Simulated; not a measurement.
# Y3Os8, PBE: a self-consistent calculation at fixed positions

Program: an electronic-structure code (development build), plane waves with its own PAW datasets. The cell is a crystal's, with a point defect. It was generated, and needn't be a real material.

## Input

Lengths are in Å, energies in eV and positions fractional. Keys for the starting density, mixing and convergence are left out.

```yaml
crystal:
  lattice:
    - [-3.738491, -0.039164, 3.510169]
    - [3.931855, 0.017571, 3.703532]
    - [0.056735, 7.572391, -0.021594]
  atoms:
    - { symbol: "Y", position: [0.008874, 0.009843, 0.981679] }
    - { symbol: "Y", position: [0.007766, 0.498379, 0.254506] }
    - { symbol: "Y", position: [0.507713, 0.988191, 0.753384] }
    - { symbol: Os, position: [0.980173, 0.244293, 0.618154] }
    - { symbol: Os, position: [0.501825, 0.75572, 0.133988] }
    - { symbol: Os, position: [0.224885, 0.476976, 0.880773] }
    - { symbol: Os, position: [0.727557, 0.012282, 0.377443] }
    - { symbol: Os, position: [0.254737, 0.02111, 0.381487] }
    - { symbol: Os, position: [0.746698, 0.510346, 0.876522] }
    - { symbol: Os, position: [0.993966, 0.750896, 0.621487] }
    - { symbol: Os, position: [0.488662, 0.249536, 0.125842] }
kpoints:
  mp_grid: { grid: [4, 4, 3], shift: [0.5, 0.5, 0.0] }
magnetization:
  spin_polarized: false
scf:
  occupations: { method: fermi_dirac }
  lower_state_search: "off"
hamiltonian:
  pseudopotentials: { kind: paw }
  xc: pbe
basis:
  ecutwfc: 420
```

## Result

- Free energy: -102620.5444 eV per cell, -9329.1404 eV per atom (its zero depends on the PAW datasets)
- Energy extrapolated to zero smearing: -102620.3393 eV per cell
- Valence electrons: 161
- k-points at the start of the run: 24
- Spin: not polarised

Electrons near each atom are the smooth valence density's integral over a sphere (radii in Å: Y 1.40, Os 1.40). The spheres may overlap, only waves up to 11 Å⁻¹ are summed, and the values aren't ionic charges.

| Atom | Electrons |
|---|---|
| Y 1 | 9.13 |
| Y 2 | 9.01 |
| Y 3 | 9.06 |
| Os 4 | 15.01 |
| Os 5 | 14.96 |
| Os 6 | 15.07 |
| Os 7 | 15.13 |
| Os 8 | 15.06 |
| Os 9 | 15.03 |
| Os 10 | 14.92 |
| Os 11 | 15.06 |

Long-wave Fourier components of the smooth valence density, as its integral over the cell times exp(-iG·r), in electrons:

| h k l | d, Å | Re | Im |
|---|---|---|---|
| 0 0 1 | 7.572 | 7.98 | -0.08 |
| 0 1 0 | 5.391 | 9.40 | -3.80 |
| 1 0 0 | 5.118 | 7.59 | 0.89 |
| 0 1 1 | 4.404 | -28.5 | -16.9 |
| 0 1 -1 | 4.380 | -25.5 | 17.7 |
| 1 0 -1 | 4.269 | -21.2 | -24.4 |
| 1 0 1 | 4.212 | -26.4 | 20.0 |
| 1 -1 0 | 3.831 | -7.03 | 1.10 |
| 0 0 2 | 3.786 | -4.38 | 2.13 |
| 1 1 0 | 3.603 | -12.3 | -0.94 |
| 1 -1 -1 | 3.439 | 7.65 | -1.41 |
| 1 -1 1 | 3.398 | 8.32 | 1.59 |
| 1 1 -1 | 3.262 | 2.40 | -1.95 |
| 1 1 1 | 3.245 | 3.51 | 1.26 |

This state isn't known to be the ground state.
